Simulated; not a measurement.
# Sb4I4Se4, a composed functional: a self-consistent calculation at fixed positions

Program: an electronic-structure code (development build), plane waves with its own PAW datasets. The cell is a known structure type with other elements put in, then strained and with its atoms displaced. It was generated, and needn't be a real material.

## Input

Lengths are in Å, energies in eV and positions fractional. Keys for the starting density, mixing and convergence are left out.

```yaml
crystal:
  lattice:
    - [8.432467, -0.003551, 0.021272]
    - [-0.001723, 4.20422, 0.041729]
    - [0.025863, 0.104548, 10.546856]
  atoms:
    - { symbol: Sb, position: [0.887727, 0.282058, 0.371066] }
    - { symbol: Sb, position: [0.62133, 0.739936, 0.890813] }
    - { symbol: Sb, position: [0.391256, 0.260978, 0.121347] }
    - { symbol: Sb, position: [0.114866, 0.766698, 0.626134] }
    - { symbol: I, position: [0.005368, 0.744262, 0.165983] }
    - { symbol: I, position: [0.518562, 0.292175, 0.668414] }
    - { symbol: I, position: [0.513817, 0.754856, 0.338985] }
    - { symbol: I, position: [0.981884, 0.234514, 0.852048] }
    - { symbol: Se, position: [0.193761, 0.278417, 0.444571] }
    - { symbol: Se, position: [0.330588, 0.755649, 0.937909] }
    - { symbol: Se, position: [0.687433, 0.244297, 0.048977] }
    - { symbol: Se, position: [0.819865, 0.751286, 0.556549] }
kpoints:
  mp_grid: { grid: [2, 4, 2], shift: [0.0, 0.5, 0.0] }
magnetization:
  spin_polarized: false
scf:
  occupations: { method: fermi_dirac, width: 0.0223 }
  lower_state_search: "off"
hamiltonian:
  pseudopotentials: { kind: paw }
  xc: { exchange: { b88: 0.59, pbe: 0.41 }, correlation: lda }
basis:
  ecutwfc: 420
```

## Result

- Free energy: -78623.6792 eV per cell, -6551.9733 eV per atom (its zero depends on the PAW datasets)
- Energy extrapolated to zero smearing: -78623.6792 eV per cell
- Valence electrons: 192
- k-points at the start of the run: 8
- Spin: not polarised

Electrons near each atom are the smooth valence density's integral over a sphere (radii in Å: Sb 1.40, I 1.40, Se 1.40). The spheres may overlap, only waves up to 11 Å⁻¹ are summed, and the values aren't ionic charges.

| Atom | Electrons |
|---|---|
| Sb 1 | 12.86 |
| Sb 2 | 13.00 |
| Sb 3 | 12.89 |
| Sb 4 | 12.87 |
| I 5 | 15.12 |
| I 6 | 15.11 |
| I 7 | 15.10 |
| I 8 | 15.12 |
| Se 9 | 14.92 |
| Se 10 | 15.02 |
| Se 11 | 15.07 |
| Se 12 | 14.97 |

Long-wave Fourier components of the smooth valence density, as its integral over the cell times exp(-iG·r), in electrons:

| h k l | d, Å | Re | Im |
|---|---|---|---|
| 0 0 1 | 10.545 | 2.79 | -0.27 |
| 1 0 0 | 8.432 | -1.23 | 5.35 |
| 1 0 1 | 6.602 | -20.6 | 0.86 |
| 1 0 -1 | 6.570 | -17.1 | 3.07 |
| 0 0 2 | 5.273 | 20.0 | 3.27 |
| 1 0 2 | 4.481 | -1.33 | -0.22 |
| 1 0 -2 | 4.461 | -0.94 | 1.67 |
| 2 0 0 | 4.216 | 22.1 | -0.03 |
| 0 1 0 | 4.204 | -5.94 | 0.86 |
| 0 1 1 | 3.932 | -0.52 | -0.62 |
| 2 0 1 | 3.922 | 16.4 | 1.56 |
| 2 0 -1 | 3.908 | -10.9 | 4.81 |
| 0 1 -1 | 3.878 | 9.19 | -3.46 |
| 1 -1 0 | 3.763 | 1.23 | -0.06 |

This state isn't known to be the ground state.
